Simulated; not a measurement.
# O6ZnV2, PBE: a self-consistent calculation at fixed positions

Program: an electronic-structure code (development build), plane waves with its own PAW datasets. The cell is strained, with displaced atoms. It was generated, and needn't be a real material.

## Input

Lengths are in Å, energies in eV and positions fractional. Keys for the starting density, mixing and convergence are left out.

```yaml
crystal:
  lattice:
    - [-0.059969, 3.621234, -0.062636]
    - [4.742901, -1.889209, 0.156262]
    - [2.297427, 0.067548, -6.087015]
  atoms:
    - { symbol: O, position: [0.020875, 0.965433, 0.70551] }
    - { symbol: O, position: [0.041103, 0.068863, 0.273589] }
    - { symbol: O, position: [0.713817, 0.404836, 0.43237] }
    - { symbol: O, position: [0.357008, 0.627195, 0.570569] }
    - { symbol: O, position: [0.699204, 0.32394, 0.87914] }
    - { symbol: O, position: [0.424092, 0.708924, 0.110028] }
    - { symbol: Zn, position: [0.008608, 0.001718, 0.996496] }
    - { symbol: V, position: [0.84136, 0.608647, 0.644007] }
    - { symbol: V, position: [0.196308, 0.403976, 0.340796] }
kpoints:
  mp_grid: { grid: [5, 4, 3], shift: [0.5, 0.0, 0.5] }
magnetization:
  spin_polarized: false
scf:
  occupations: { method: fermi_dirac }
  lower_state_search: "off"
hamiltonian:
  pseudopotentials: { kind: paw }
  xc: pbe
basis:
  ecutwfc: 420
```

## Result

- Free energy: -12551.9671 eV per cell, -1394.6630 eV per atom (its zero depends on the PAW datasets)
- Energy extrapolated to zero smearing: -12551.9670 eV per cell
- Valence electrons: 74
- k-points at the start of the run: 31
- Spin: not polarised

Electrons near each atom are the smooth valence density's integral over a sphere (radii in Å: O 0.95, Zn 1.40, V 1.40). The spheres may overlap, only waves up to 11 Å⁻¹ are summed, and the values aren't ionic charges.

| Atom | Electrons |
|---|---|
| O 1 | 5.61 |
| O 2 | 5.64 |
| O 3 | 5.77 |
| O 4 | 5.75 |
| O 5 | 5.66 |
| O 6 | 5.66 |
| Zn 7 | 11.50 |
| V 8 | 13.99 |
| V 9 | 13.72 |

Long-wave Fourier components of the smooth valence density, as the integral over the cell of the density times exp(-iG·r), in electrons:

| h k l | d, Å | Re | Im |
|---|---|---|---|
| 0 0 1 | 6.143 | -6.52 | -0.11 |
| 0 1 0 | 4.450 | -8.03 | 0.67 |
| 0 1 1 | 4.347 | 11.9 | -0.41 |
| 1 -1 0 | 3.403 | 14.5 | 0.16 |
| 1 0 0 | 3.303 | 15.8 | 0.01 |
| 0 1 -1 | 3.146 | 26.2 | -1.56 |
| 1 0 1 | 3.114 | -12.0 | 2.72 |
| 1 -1 -1 | 3.103 | -13.0 | 4.01 |
| 0 0 2 | 3.072 | 1.67 | -1.28 |
| 0 1 2 | 3.038 | 23.3 | 0.60 |
| 1 -1 1 | 2.865 | 19.9 | -0.81 |
| 1 0 -1 | 2.740 | 14.3 | -1.64 |
| 1 0 2 | 2.443 | -2.64 | 3.91 |
| 1 -1 -2 | 2.395 | 0.20 | 1.64 |

This state isn't known to be the ground state.
